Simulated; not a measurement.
# Si4La2, r2SCAN: a self-consistent calculation at fixed positions

Program: an electronic-structure code (development build), plane waves with its own PAW datasets. The cell is strained, with displaced atoms. It was generated, and needn't be a real material.

## Input

Lengths are in Å, energies in eV and positions fractional. Keys for the starting density, mixing and convergence are left out.

```yaml
crystal:
  lattice:
    - [0.031632, 4.059185, 0.013892]
    - [4.116363, 0.031632, -0.072727]
    - [2.190793, 2.023098, -7.000325]
  atoms:
    - { symbol: Si, position: [0.449873, 0.452762, 0.147618] }
    - { symbol: Si, position: [0.170777, 0.630538, 0.702036] }
    - { symbol: Si, position: [0.362257, 0.878771, 0.30912] }
    - { symbol: Si, position: [0.608121, 0.626981, 0.790106] }
    - { symbol: La, position: [0.018935, 0.027048, 0.983248] }
    - { symbol: La, position: [0.787903, 0.274812, 0.499193] }
kpoints:
  mp_grid: { grid: [5, 5, 3], shift: [0.0, 0.5, 0.5] }
magnetization:
  spin_polarized: false
scf:
  occupations: { method: fermi_dirac, width: 0.0151 }
  lower_state_search: "off"
hamiltonian:
  pseudopotentials: { kind: paw }
  xc: r2scan
basis:
  ecutwfc: 500
```

## Result

- Free energy: -15087.8730 eV per cell, -2514.6455 eV per atom (its zero depends on the PAW datasets)
- Energy extrapolated to zero smearing: -15087.8721 eV per cell
- Valence electrons: 38
- k-points at the start of the run: 38
- Spin: not polarised

Electrons near each atom are the smooth valence density's integral over a sphere (radii in Å: Si 1.40, La 1.40). The spheres may overlap, only waves up to 11 Å⁻¹ are summed, and the values aren't ionic charges.

| Atom | Electrons |
|---|---|
| Si 1 | 3.61 |
| Si 2 | 3.98 |
| Si 3 | 3.55 |
| Si 4 | 4.01 |
| La 5 | 8.42 |
| La 6 | 8.34 |

Long-wave Fourier components of the smooth valence density, as its integral over the cell times exp(-iG·r), in electrons:

| h k l | d, Å | Re | Im |
|---|---|---|---|
| 0 0 1 | 6.968 | 0.58 | 1.53 |
| 0 1 1 | 3.983 | 3.32 | 2.09 |
| 0 1 0 | 3.909 | 1.75 | -3.20 |
| 1 0 0 | 3.904 | 3.60 | 2.47 |
| 1 0 1 | 3.889 | 1.89 | -2.79 |
| 0 0 2 | 3.484 | 5.56 | 0.51 |
| 0 1 2 | 3.134 | 3.97 | -4.33 |
| 1 0 -1 | 3.067 | 3.10 | -5.60 |
| 1 0 2 | 3.046 | 5.56 | 5.16 |
| 0 1 -1 | 3.028 | 4.72 | 3.80 |
| 1 1 1 | 2.912 | 0.23 | 0.61 |
| 1 -1 0 | 2.867 | 0.06 | 0.79 |
| 1 1 2 | 2.706 | 7.50 | -1.63 |
| 1 -1 -1 | 2.679 | 7.78 | -0.58 |

This state isn't known to be the ground state.
